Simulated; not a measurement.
# N4Be4, PBE: a self-consistent calculation at fixed positions

Program: an electronic-structure code (development build), plane waves with its own PAW datasets. The cell is disordered. It was generated, and needn't be a real material.

## Input

Lengths are in Å, energies in eV and positions fractional. Keys for the starting density, mixing and convergence are left out.

```yaml
crystal:
  lattice:
    - [4.844531, 0.51685, -0.289943]
    - [0.376641, 3.778728, 0.285117]
    - [0.572014, 0.327028, 4.341361]
  atoms:
    - { symbol: "N", position: [0.76333, 0.349613, 0.298022] }
    - { symbol: "N", position: [0.401899, 0.533223, 0.502144] }
    - { symbol: Be, position: [0.309914, 0.850279, 0.871102] }
    - { symbol: Be, position: [0.206833, 0.131489, 0.369846] }
    - { symbol: "N", position: [0.051905, 0.69333, 0.255022] }
    - { symbol: "N", position: [0.58919, 0.222856, 0.880748] }
    - { symbol: Be, position: [0.713844, 0.838593, 0.563495] }
    - { symbol: Be, position: [0.021087, 0.412856, 0.878823] }
kpoints:
  mp_grid: { grid: [4, 5, 4], shift: [0.5, 0.5, 0.0] }
magnetization:
  spin_polarized: false
scf:
  occupations: { method: fermi_dirac }
  lower_state_search: "off"
hamiltonian:
  pseudopotentials: { kind: paw }
  xc: pbe
basis:
  ecutwfc: 420
```

## Result

- Free energy: -1894.7456 eV per cell, -236.8432 eV per atom (its zero depends on the PAW datasets)
- Energy extrapolated to zero smearing: -1894.6951 eV per cell
- Valence electrons: 28
- k-points at the start of the run: 40
- Spin: not polarised

Electrons near each atom are the smooth valence density's integral over a sphere (radii in Å: N 1.02, Be 1.31). The spheres may overlap, only waves up to 11 Å⁻¹ are summed, and the values aren't ionic charges.

| Atom | Electrons |
|---|---|
| N 1 | 4.43 |
| N 2 | 4.48 |
| Be 3 | 1.76 |
| Be 4 | 1.73 |
| N 5 | 4.54 |
| N 6 | 4.39 |
| Be 7 | 1.69 |
| Be 8 | 1.61 |

Long-wave Fourier components of the smooth valence density, as its integral over the cell times exp(-iG·r), in electrons:

| h k l | d, Å | Re | Im |
|---|---|---|---|
| 1 0 0 | 4.778 | -1.85 | 1.50 |
| 0 0 1 | 4.329 | -2.53 | -4.04 |
| 0 1 0 | 3.691 | -5.74 | -2.20 |
| 1 0 1 | 3.288 | 1.60 | -3.84 |
| 1 1 0 | 3.232 | 6.02 | 4.83 |
| 1 0 -1 | 3.134 | -0.15 | 7.29 |
| 0 1 1 | 3.041 | 6.00 | 0.80 |
| 1 1 1 | 2.819 | -3.02 | -0.23 |
| 1 -1 0 | 2.685 | -4.38 | -3.70 |
| 0 1 -1 | 2.623 | 1.22 | -5.01 |
| 1 1 -1 | 2.409 | -1.57 | 2.21 |
| 2 0 0 | 2.389 | 1.14 | -1.14 |
| 1 -1 -1 | 2.370 | -0.49 | -5.22 |
| 2 1 0 | 2.205 | -0.92 | 0.52 |

This state isn't known to be the ground state.
